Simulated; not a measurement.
# C2Cl6F6Si2, a composed functional: a self-consistent calculation at fixed positions

Program: an electronic-structure code (development build), plane waves with its own PAW datasets. The cell is strained, with displaced atoms. It was generated, and needn't be a real material.

## Input

Lengths are in Å, energies in eV and positions fractional. Keys for the starting density, mixing and convergence are left out.

```yaml
crystal:
  lattice:
    - [6.063429, 4.907654, 0.006299]
    - [5.877788, -4.677279, -0.193761]
    - [0.403181, -0.126773, -5.914294]
  atoms:
    - { symbol: C, position: [0.365747, 0.365111, 0.250264] }
    - { symbol: C, position: [0.657652, 0.634339, 0.781369] }
    - { symbol: Cl, position: [0.31762, 0.943567, 0.176701] }
    - { symbol: Cl, position: [0.04322, 0.704669, 0.818931] }
    - { symbol: Cl, position: [0.702615, 0.068032, 0.792349] }
    - { symbol: Cl, position: [0.962492, 0.310098, 0.198595] }
    - { symbol: F, position: [0.377427, 0.367379, 0.996842] }
    - { symbol: F, position: [0.65242, 0.64009, 0.963371] }
    - { symbol: Cl, position: [0.16215, 0.179493, 0.650568] }
    - { symbol: Cl, position: [0.807357, 0.843405, 0.362955] }
    - { symbol: Si, position: [0.188053, 0.215429, 0.295143] }
    - { symbol: Si, position: [0.807844, 0.800127, 0.683985] }
    - { symbol: F, position: [0.528886, 0.289481, 0.320764] }
    - { symbol: F, position: [0.699348, 0.488583, 0.687746] }
    - { symbol: F, position: [0.475856, 0.723945, 0.672282] }
    - { symbol: F, position: [0.30909, 0.534215, 0.295924] }
kpoints:
  mp_grid: { grid: [3, 3, 3], shift: [0.0, 0.0, 0.0] }
magnetization:
  spin_polarized: false
scf:
  occupations: { method: cold, width: 0.0101 }
  lower_state_search: "off"
hamiltonian:
  pseudopotentials: { kind: paw }
  xc: { exchange: { rpbe: 0.49, rpw86: 0.51 }, correlation: pbe }
basis:
  ecutwfc: 420
```

## Result

- Free energy: -13207.1772 eV per cell, -825.4486 eV per atom (its zero depends on the PAW datasets)
- Energy extrapolated to zero smearing: -13207.1772 eV per cell
- Valence electrons: 100
- k-points at the start of the run: 14
- Spin: not polarised

Electrons near each atom are the smooth valence density's integral over a sphere (radii in Å: C 1.06, Cl 1.28, F 0.96, Si 1.40). The spheres may overlap, only waves up to 11 Å⁻¹ are summed, and the values aren't ionic charges.

| Atom | Electrons |
|---|---|
| C 1 | 5.29 |
| C 2 | 7.04 |
| Cl 3 | 6.18 |
| Cl 4 | 6.33 |
| Cl 5 | 6.24 |
| Cl 6 | 6.44 |
| F 7 | 6.73 |
| F 8 | 7.23 |
| Cl 9 | 6.27 |
| Cl 10 | 6.41 |
| Si 11 | 4.41 |
| Si 12 | 4.67 |
| F 13 | 6.83 |
| F 14 | 6.97 |
| F 15 | 6.70 |
| F 16 | 6.88 |

Long-wave Fourier components of the smooth valence density, as its integral over the cell times exp(-iG·r), in electrons:

| h k l | d, Å | Re | Im |
|---|---|---|---|
| 1 0 0 | 7.614 | -15.3 | 1.91 |
| 0 1 0 | 7.309 | -13.9 | 0.57 |
| 1 1 0 | 5.947 | -3.85 | -0.46 |
| 0 0 1 | 5.903 | 2.42 | 1.86 |
| 0 1 1 | 4.798 | -21.6 | 0.42 |
| 1 -1 0 | 4.786 | 23.1 | 0.97 |
| 1 0 1 | 4.709 | -20.4 | -0.69 |
| 1 0 -1 | 4.623 | 15.7 | -2.30 |
| 0 1 -1 | 4.411 | 11.9 | 0.26 |
| 1 1 1 | 4.379 | 11.4 | -0.38 |
| 1 1 -1 | 4.022 | -14.6 | 1.28 |
| 2 0 0 | 3.807 | -7.66 | 0.30 |
| 1 -1 -1 | 3.801 | -1.79 | -4.81 |
| 2 1 0 | 3.718 | -2.17 | -3.02 |

This state isn't known to be the ground state.
